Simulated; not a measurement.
# Pt10Li2Ag4, a composed functional: a self-consistent calculation at fixed positions

Program: an electronic-structure code (development build), plane waves with its own PAW datasets. The cell is a known structure type with other elements put in, then strained and with its atoms displaced. It was generated, and needn't be a real material.

## Input

Lengths are in Å, energies in eV and positions fractional. Keys for the starting density, mixing and convergence are left out.

```yaml
crystal:
  lattice:
    - [-0.030009, 5.78451, 0.003001]
    - [6.964274, -2.927694, -0.022995]
    - [0.659964, -0.006562, -6.427156]
  atoms:
    - { symbol: Pt, position: [0.073854, 0.007074, 0.751639] }
    - { symbol: Pt, position: [0.921158, 0.016421, 0.25188] }
    - { symbol: Li, position: [0.505486, 0.505558, 0.016066] }
    - { symbol: Li, position: [0.99792, 0.50118, 0.488865] }
    - { symbol: Pt, position: [0.533335, 0.819177, 0.912311] }
    - { symbol: Pt, position: [0.707618, 0.19016, 0.579809] }
    - { symbol: Pt, position: [0.429328, 0.176094, 0.054216] }
    - { symbol: Pt, position: [0.304508, 0.840169, 0.427907] }
    - { symbol: Ag, position: [0.672007, 0.791776, 0.591812] }
    - { symbol: Ag, position: [0.85425, 0.219917, 0.911798] }
    - { symbol: Ag, position: [0.327571, 0.227855, 0.450924] }
    - { symbol: Ag, position: [0.105615, 0.806817, 0.071606] }
    - { symbol: Pt, position: [0.285145, 0.440351, 0.680338] }
    - { symbol: Pt, position: [0.851959, 0.57119, 0.824489] }
    - { symbol: Pt, position: [0.719526, 0.557843, 0.32304] }
    - { symbol: Pt, position: [0.130061, 0.421409, 0.18613] }
kpoints:
  mp_grid: { grid: [4, 3, 3], shift: [0.0, 0.5, 0.0] }
magnetization:
  spin_polarized: false
scf:
  occupations: { method: fermi_dirac }
  lower_state_search: "off"
hamiltonian:
  pseudopotentials: { kind: paw }
  xc: { exchange: { pbe: 0.28, slater: 0.72 }, correlation: pbe }
basis:
  ecutwfc: 420
```

## Result

- Free energy: -152788.2146 eV per cell, -9549.2634 eV per atom (its zero depends on the PAW datasets)
- Energy extrapolated to zero smearing: -152787.9293 eV per cell
- Valence electrons: 262
- k-points at the start of the run: 19
- Spin: not polarised

Electrons near each atom are the smooth valence density's integral over a sphere (radii in Å: Pt 1.40, Li 1.40, Ag 1.40). The spheres may overlap, only waves up to 11 Å⁻¹ are summed, and the values aren't ionic charges.

| Atom | Electrons |
|---|---|
| Pt 1 | 16.96 |
| Pt 2 | 16.81 |
| Li 3 | 4.35 |
| Li 4 | 4.61 |
| Pt 5 | 16.91 |
| Pt 6 | 16.97 |
| Pt 7 | 16.80 |
| Pt 8 | 16.75 |
| Ag 9 | 18.68 |
| Ag 10 | 18.64 |
| Ag 11 | 18.64 |
| Ag 12 | 18.53 |
| Pt 13 | 16.91 |
| Pt 14 | 16.86 |
| Pt 15 | 16.84 |
| Pt 16 | 16.82 |

Long-wave Fourier components of the smooth valence density, as its integral over the cell times exp(-iG·r), in electrons:

| h k l | d, Å | Re | Im |
|---|---|---|---|
| 0 1 0 | 6.910 | 12.8 | -5.52 |
| 0 0 1 | 6.425 | -0.82 | 8.67 |
| 1 -1 0 | 5.355 | 11.9 | -2.15 |
| 1 0 0 | 5.317 | 10.0 | 1.61 |
| 0 1 1 | 4.974 | 1.31 | 3.73 |
| 0 1 -1 | 4.476 | 3.56 | 0.84 |
| 1 -1 -1 | 4.201 | 0.43 | -3.64 |
| 1 0 1 | 4.178 | 1.38 | -5.17 |
| 1 -1 1 | 4.032 | -33.9 | -4.97 |
| 1 0 -1 | 4.019 | 39.4 | 6.93 |
| 1 -2 0 | 3.622 | -3.38 | -1.69 |
| 1 1 0 | 3.586 | -6.55 | -5.32 |
| 0 2 0 | 3.455 | -17.1 | 6.46 |
| 1 -2 -1 | 3.274 | -25.0 | -14.0 |

This state isn't known to be the ground state.
